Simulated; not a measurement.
# Cl3Ni3, a composed functional: a self-consistent calculation at fixed positions

Program: an electronic-structure code (development build), plane waves with its own PAW datasets. The cell is a known structure type with other elements put in, at an estimated volume. It was generated, and needn't be a real material.

## Input

Lengths are in Å, energies in eV and positions fractional. Keys for the starting density, mixing and convergence are left out.

```yaml
crystal:
  lattice:
    - [5.07103183, 2.92776688, 1.12308706]
    - [-5.07103183, 2.92776688, 1.12308706]
    - [0.0, -5.85552263, 1.12308706]
  atoms:
    - { symbol: Cl, position: [0.714, 0.36, 0.714] }
    - { symbol: Cl, position: [0.714, 0.714, 0.36] }
    - { symbol: Cl, position: [0.36, 0.714, 0.714] }
    - { symbol: Ni, position: [0.0, 0.264, 0.0] }
    - { symbol: Ni, position: [0.0, 0.0, 0.264] }
    - { symbol: Ni, position: [0.264, 0.0, 0.0] }
kpoints:
  mp_grid: { grid: [6, 6, 6], shift: [0.5, 0.5, 0.5] }
magnetization:
  spin_polarized: false
scf:
  occupations: { method: fermi_dirac }
  lower_state_search: "off"
hamiltonian:
  pseudopotentials: { kind: paw }
  xc: { exchange: { slater: 0.73, pbe: 0.27 }, correlation: pbe }
basis:
  ecutwfc: 420
```

## Result

- Free energy: -20428.2278 eV per cell, -3404.7046 eV per atom (its zero depends on the PAW datasets)
- Energy extrapolated to zero smearing: -20428.0573 eV per cell
- Valence electrons: 75
- k-points at the start of the run: 28
- Spin: not polarised

Electrons near each atom are the smooth valence density's integral over a sphere (radii in Å: Cl 1.28, Ni 1.38). The spheres may overlap, only waves up to 11 Å⁻¹ are summed, and the values aren't ionic charges.

| Atom | Electrons |
|---|---|
| Cl 1 | 6.21 |
| Cl 2 | 6.21 |
| Cl 3 | 6.21 |
| Ni 4 | 17.41 |
| Ni 5 | 17.41 |
| Ni 6 | 17.41 |

Long-wave Fourier components of the smooth valence density, as its integral over the cell times exp(-iG·r), in electrons:

| h k l | d, Å | Re | Im |
|---|---|---|---|
| 0 1 -1 | 5.071 | 12.1 | 0.00 |
| 1 0 -1 | 5.071 | 12.1 | 0.00 |
| 1 -1 0 | 5.071 | 12.1 | 0.00 |
| 0 0 1 | 3.146 | 22.6 | -9.53 |
| 0 1 0 | 3.146 | 22.6 | -9.53 |
| 1 0 0 | 3.146 | 22.6 | -9.53 |
| 1 1 -2 | 2.928 | -20.3 | -20.7 |
| 1 -2 1 | 2.928 | -20.3 | -20.7 |
| 2 -1 -1 | 2.928 | -20.3 | 20.7 |
| 1 1 -1 | 2.673 | -4.33 | -18.3 |
| 1 -1 1 | 2.673 | -4.33 | -18.3 |
| 1 -1 -1 | 2.673 | -4.33 | 18.3 |
| 0 2 -2 | 2.535 | -10.8 | 0.00 |
| 2 0 -2 | 2.535 | -10.8 | 0.00 |

This state isn't known to be the ground state.
